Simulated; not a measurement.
# Sn2Er2Pt4, PBE: a self-consistent calculation at fixed positions

Program: an electronic-structure code (development build), plane waves with its own PAW datasets. The cell is strained, with displaced atoms. It was generated, and needn't be a real material.

## Input

Lengths are in Å, energies in eV and positions fractional. Keys for the starting density, mixing and convergence are left out.

```yaml
crystal:
  lattice:
    - [2.263391, 3.904506, -0.009724]
    - [-2.254259, 3.899233, -0.006648]
    - [-0.006113, -0.018785, 8.962089]
  atoms:
    - { symbol: Sn, position: [0.994281, 0.039703, 0.004365] }
    - { symbol: Sn, position: [0.022121, 0.977926, 0.48687] }
    - { symbol: Er, position: [0.358802, 0.325355, 0.250648], spin: 3, spin_axis: [-0.00068, -0.0021, 1.0] }
    - { symbol: Er, position: [0.733062, 0.695774, 0.75879], spin: 3, spin_axis: [-0.00068, -0.0021, 1.0] }
    - { symbol: Pt, position: [0.273334, 0.378751, 0.592473] }
    - { symbol: Pt, position: [0.644529, 0.602032, 0.070525] }
    - { symbol: Pt, position: [0.31511, 0.319273, 0.899617] }
    - { symbol: Pt, position: [0.646434, 0.698496, 0.406019] }
kpoints:
  mp_grid: { grid: [5, 5, 2], shift: [0.0, 0.5, 0.0] }
magnetization:
  noncollinear: true
  spin_orbit: false
scf:
  occupations: { method: fermi_dirac }
hamiltonian:
  pseudopotentials: { kind: paw }
  xc: pbe
basis:
  ecutwfc: 420
```

## Result

- Free energy: -86319.7028 eV per cell, -10789.9629 eV per atom (its zero depends on the PAW datasets)
- Energy extrapolated to zero smearing: -86319.5462 eV per cell
- Valence electrons: 144
- k-points at the start of the run: 26
- Spin: spinor wavefunctions
- Total spin moment of the cell: about (0.0, 0.0, 5.4) μB

Electrons near each atom are the smooth valence density's integral over a sphere (radii in Å: Sn 1.40, Er 1.40, Pt 1.40). The spheres may overlap, only waves up to 11 Å⁻¹ are summed, and the values aren't ionic charges. The spin moments are the program's own, under a smooth weight round each atom that overlaps its neighbours', so an atom can show some of a neighbour's spin and they needn't add up to the total.

| Atom | Electrons | Spin moment (x, y, z), μB |
|---|---|---|
| Sn 1 | 12.71 | 0.00, 0.00, 0.00 |
| Sn 2 | 12.51 | 0.00, 0.00, 0.00 |
| Er 3 | 20.01 | 0.00, -0.01, 2.55 |
| Er 4 | 20.15 | 0.00, -0.01, 2.59 |
| Pt 5 | 17.14 | 0.00, 0.00, 0.01 |
| Pt 6 | 17.29 | 0.00, 0.00, 0.01 |
| Pt 7 | 17.19 | 0.00, 0.00, 0.01 |
| Pt 8 | 17.11 | 0.00, 0.00, 0.01 |

Long-wave Fourier components of the smooth valence density, as its integral over the cell times exp(-iG·r), in electrons:

| h k l | d, Å | Re | Im |
|---|---|---|---|
| 0 0 1 | 8.962 | 1.85 | 1.15 |
| 0 0 2 | 4.481 | 10.1 | 5.92 |
| 1 0 0 | 3.914 | -16.1 | -1.64 |
| 0 1 0 | 3.906 | -24.0 | -0.86 |
| 1 1 0 | 3.902 | -26.0 | 2.48 |
| 1 0 -1 | 3.591 | 1.90 | -6.79 |
| 1 1 -1 | 3.583 | 5.27 | 8.04 |
| 1 0 1 | 3.582 | -8.10 | 15.4 |
| 0 1 -1 | 3.582 | 5.08 | -7.15 |
| 0 1 1 | 3.579 | -10.9 | -8.39 |
| 1 1 1 | 3.572 | 3.70 | -20.3 |
| 0 0 3 | 2.987 | 1.23 | -2.66 |
| 1 0 -2 | 2.953 | 20.8 | 0.50 |
| 1 1 -2 | 2.949 | 26.8 | -5.34 |

This state isn't known to be the ground state. An open f shell has many self-consistent states, and a run often ends in a higher one.
